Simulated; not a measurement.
# VP, r2SCAN: a self-consistent calculation at fixed positions

Program: an electronic-structure code (development build), plane waves with its own PAW datasets. The cell is a known structure type with other elements put in, then strained and with its atoms displaced. It was generated, and needn't be a real material.

## Input

Lengths are in Å, energies in eV and positions fractional. Keys for the starting density, mixing and convergence are left out.

```yaml
crystal:
  lattice:
    - [-0.018949, 2.339981, 2.286052]
    - [2.272743, 0.001475, 2.265628]
    - [2.28268, 2.329495, -0.008462]
  atoms:
    - { symbol: V, position: [0.507354, 0.490018, 0.51513] }
    - { symbol: P, position: [0.983093, 0.015707, 0.998976] }
kpoints:
  mp_grid: { grid: [7, 7, 7], shift: [0.0, 0.0, 0.5] }
magnetization:
  spin_polarized: false
scf:
  occupations: { method: fermi_dirac }
  lower_state_search: "off"
hamiltonian:
  pseudopotentials: { kind: paw }
  xc: r2scan
basis:
  ecutwfc: 500
```

## Result

- Free energy: -3677.0150 eV per cell, -1838.5075 eV per atom (its zero depends on the PAW datasets)
- Energy extrapolated to zero smearing: -3676.9895 eV per cell
- Valence electrons: 18
- k-points at the start of the run: 172
- Spin: not polarised

Electrons near each atom are the smooth valence density's integral over a sphere (radii in Å: V 1.40, P 1.39). The spheres may overlap, only waves up to 11 Å⁻¹ are summed, and the values aren't ionic charges.

| Atom | Electrons |
|---|---|
| V 1 | 12.98 |
| P 2 | 5.42 |

Long-wave Fourier components of the smooth valence density, as the integral over the cell of the density times exp(-iG·r), in electrons:

| h k l | d, Å | Re | Im |
|---|---|---|---|
| 1 0 0 | 2.675 | -6.27 | 0.53 |
| 0 0 1 | 2.659 | -6.23 | 0.75 |
| 1 1 1 | 2.646 | -6.22 | 0.63 |
| 0 1 0 | 2.643 | -6.23 | -0.64 |
| 1 0 1 | 2.334 | 7.52 | -0.85 |
| 0 1 1 | 2.287 | 7.36 | -0.28 |
| 1 1 0 | 2.280 | 7.33 | 0.11 |
| 1 -1 0 | 1.637 | 4.18 | -0.47 |
| 2 1 1 | 1.635 | 4.16 | -0.54 |
| 1 1 2 | 1.630 | 4.12 | -0.73 |
| 0 1 -1 | 1.627 | 4.11 | 0.67 |
| 1 0 -1 | 1.625 | 4.14 | 0.20 |
| 1 2 1 | 1.605 | 4.04 | -0.06 |
| 2 0 1 | 1.407 | -3.51 | 0.55 |

This state isn't known to be the ground state.
